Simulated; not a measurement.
# Ni4Gd2, a composed functional: a self-consistent calculation at fixed positions

Program: an electronic-structure code (development build), plane waves with its own PAW datasets. The cell is a known structure type with other elements put in, at an estimated volume. It was generated, and needn't be a real material.

## Input

Lengths are in Å, energies in eV and positions fractional. Keys for the starting density, mixing and convergence are left out.

```yaml
crystal:
  lattice:
    - [0.0, 3.721892, 3.721892]
    - [3.721892, 0.0, 3.721892]
    - [3.721892, 3.721892, 0.0]
  atoms:
    - { symbol: Ni, position: [0.625, 0.625, 0.625] }
    - { symbol: Ni, position: [0.125, 0.625, 0.625] }
    - { symbol: Ni, position: [0.625, 0.625, 0.125] }
    - { symbol: Ni, position: [0.625, 0.125, 0.625] }
    - { symbol: Gd, position: [0.0, 0.0, 0.0] }
    - { symbol: Gd, position: [0.25, 0.25, 0.25] }
kpoints:
  mp_grid: { grid: [4, 4, 4], shift: [0.0, 0.0, 0.0] }
magnetization:
  spin_polarized: false
scf:
  occupations: { method: fermi_dirac, width: 0.0331 }
  lower_state_search: standard
hamiltonian:
  pseudopotentials: { kind: paw }
  xc: { exchange: r2scan, correlation: pbesol }
basis:
  ecutwfc: 500
```

## Result

- Free energy: -42099.0880 eV per cell, -7016.5147 eV per atom (its zero depends on the PAW datasets)
- Energy extrapolated to zero smearing: -42099.0598 eV per cell
- Valence electrons: 108
- k-points at the start of the run: 36 (the crystal's symmetry wasn't imposed)
- Spin: not polarised

Electrons near each atom are the smooth valence density's integral over a sphere (radii in Å: Ni 1.38, Gd 1.40). The spheres may overlap, only waves up to 11 Å⁻¹ are summed, and the values aren't ionic charges.

| Atom | Electrons |
|---|---|
| Ni 1 | 17.51 |
| Ni 2 | 17.51 |
| Ni 3 | 17.51 |
| Ni 4 | 17.50 |
| Gd 5 | 15.97 |
| Gd 6 | 15.97 |

Long-wave Fourier components of the smooth valence density, as its integral over the cell times exp(-iG·r), in electrons:

| h k l | d, Å | Re | Im |
|---|---|---|---|
| 0 0 1 | 4.298 | -8.68 | 8.68 |
| 0 1 0 | 4.298 | -8.68 | 8.68 |
| 1 0 0 | 4.298 | -8.68 | 8.68 |
| 1 1 1 | 4.298 | -8.68 | -8.68 |
| 0 1 -1 | 2.632 | 18.6 | 0.00 |
| 1 0 -1 | 2.632 | 18.6 | 0.00 |
| 1 1 2 | 2.632 | 18.6 | 0.00 |
| 1 2 1 | 2.632 | 18.6 | 0.00 |
| 1 -1 0 | 2.632 | 18.6 | 0.00 |
| 2 1 1 | 2.632 | 18.6 | 0.00 |
| 0 1 2 | 2.244 | 24.1 | 24.1 |
| 0 2 1 | 2.244 | 24.1 | 24.1 |
| 1 0 2 | 2.244 | 24.0 | 24.0 |
| 1 2 2 | 2.244 | 24.1 | -24.1 |

This state isn't known to be the ground state.
